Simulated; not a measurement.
# O8LaCu4Ba2, r2SCAN: a self-consistent calculation at fixed positions

Program: an electronic-structure code (development build), plane waves with its own PAW datasets. The cell is a known structure type with other elements put in, at an estimated volume. It was generated, and needn't be a real material.

## Input

Lengths are in Å, energies in eV and positions fractional. Keys for the starting density, mixing and convergence are left out.

```yaml
crystal:
  lattice:
    - [-3.949059, 0.0, 0.0]
    - [0.0, -3.968358, 0.0]
    - [0.0, 1.984179, 13.876158]
  atoms:
    - { symbol: O, position: [0.5, 0.0552, 0.1104] }
    - { symbol: O, position: [0.5, 0.9448, 0.8896] }
    - { symbol: La, position: [0.5, 0.5, 0.0] }
    - { symbol: Cu, position: [0.0, 0.21338, 0.42676] }
    - { symbol: Cu, position: [0.0, 0.78662, 0.57324] }
    - { symbol: Cu, position: [0.0, 0.06426, 0.12852] }
    - { symbol: Cu, position: [0.0, 0.93574, 0.87148] }
    - { symbol: O, position: [0.0, 0.7179, 0.4358] }
    - { symbol: O, position: [0.0, 0.2821, 0.5642] }
    - { symbol: O, position: [0.0, 0.5549, 0.1098] }
    - { symbol: O, position: [0.0, 0.4451, 0.8902] }
    - { symbol: O, position: [0.0, 0.1461, 0.2922] }
    - { symbol: O, position: [0.0, 0.8539, 0.7078] }
    - { symbol: Ba, position: [0.5, 0.63625, 0.2725] }
    - { symbol: Ba, position: [0.5, 0.36375, 0.7275] }
kpoints:
  mp_grid: { grid: [5, 5, 2], shift: [0.5, 0.0, 0.5] }
magnetization:
  spin_polarized: false
scf:
  occupations: { method: fermi_dirac }
  lower_state_search: "off"
hamiltonian:
  pseudopotentials: { kind: paw }
  xc: r2scan
basis:
  ecutwfc: 500
```

## Result

- Free energy: -49274.2658 eV per cell, -3284.9511 eV per atom (its zero depends on the PAW datasets)
- Energy extrapolated to zero smearing: -49274.2060 eV per cell
- Valence electrons: 155
- k-points at the start of the run: 15
- Spin: not polarised

Electrons near each atom are the smooth valence density's integral over a sphere (radii in Å: O 0.95, La 1.40, Cu 1.40, Ba 1.40). The spheres may overlap, only waves up to 11 Å⁻¹ are summed, and the values aren't ionic charges.

| Atom | Electrons |
|---|---|
| O 1 | 5.69 |
| O 2 | 5.69 |
| La 3 | 8.27 |
| Cu 4 | 19.08 |
| Cu 5 | 19.08 |
| Cu 6 | 18.85 |
| Cu 7 | 18.85 |
| O 8 | 5.64 |
| O 9 | 5.64 |
| O 10 | 5.69 |
| O 11 | 5.69 |
| O 12 | 5.64 |
| O 13 | 5.64 |
| Ba 14 | 7.35 |
| Ba 15 | 7.35 |

Long-wave Fourier components of the smooth valence density, as its integral over the cell times exp(-iG·r), in electrons:

| h k l | d, Å | Re | Im |
|---|---|---|---|
| 0 0 1 | 13.876 | 4.36 | 0.00 |
| 0 0 2 | 6.938 | 15.9 | 0.00 |
| 0 0 3 | 4.625 | -26.0 | 0.00 |
| 1 0 0 | 3.949 | 68.3 | 0.00 |
| 0 1 0 | 3.928 | 28.2 | 0.00 |
| 0 1 -1 | 3.928 | 28.2 | 0.00 |
| 1 0 1 | 3.798 | -22.7 | 0.00 |
| 1 0 -1 | 3.798 | -22.7 | 0.00 |
| 0 1 1 | 3.647 | -10.1 | 0.00 |
| 0 1 -2 | 3.647 | -10.1 | 0.00 |
| 0 0 4 | 3.469 | -40.1 | 0.00 |
| 1 0 2 | 3.432 | 18.6 | 0.00 |
| 1 0 -2 | 3.432 | 18.6 | 0.00 |
| 0 1 2 | 3.228 | 3.70 | 0.00 |

This state isn't known to be the ground state.
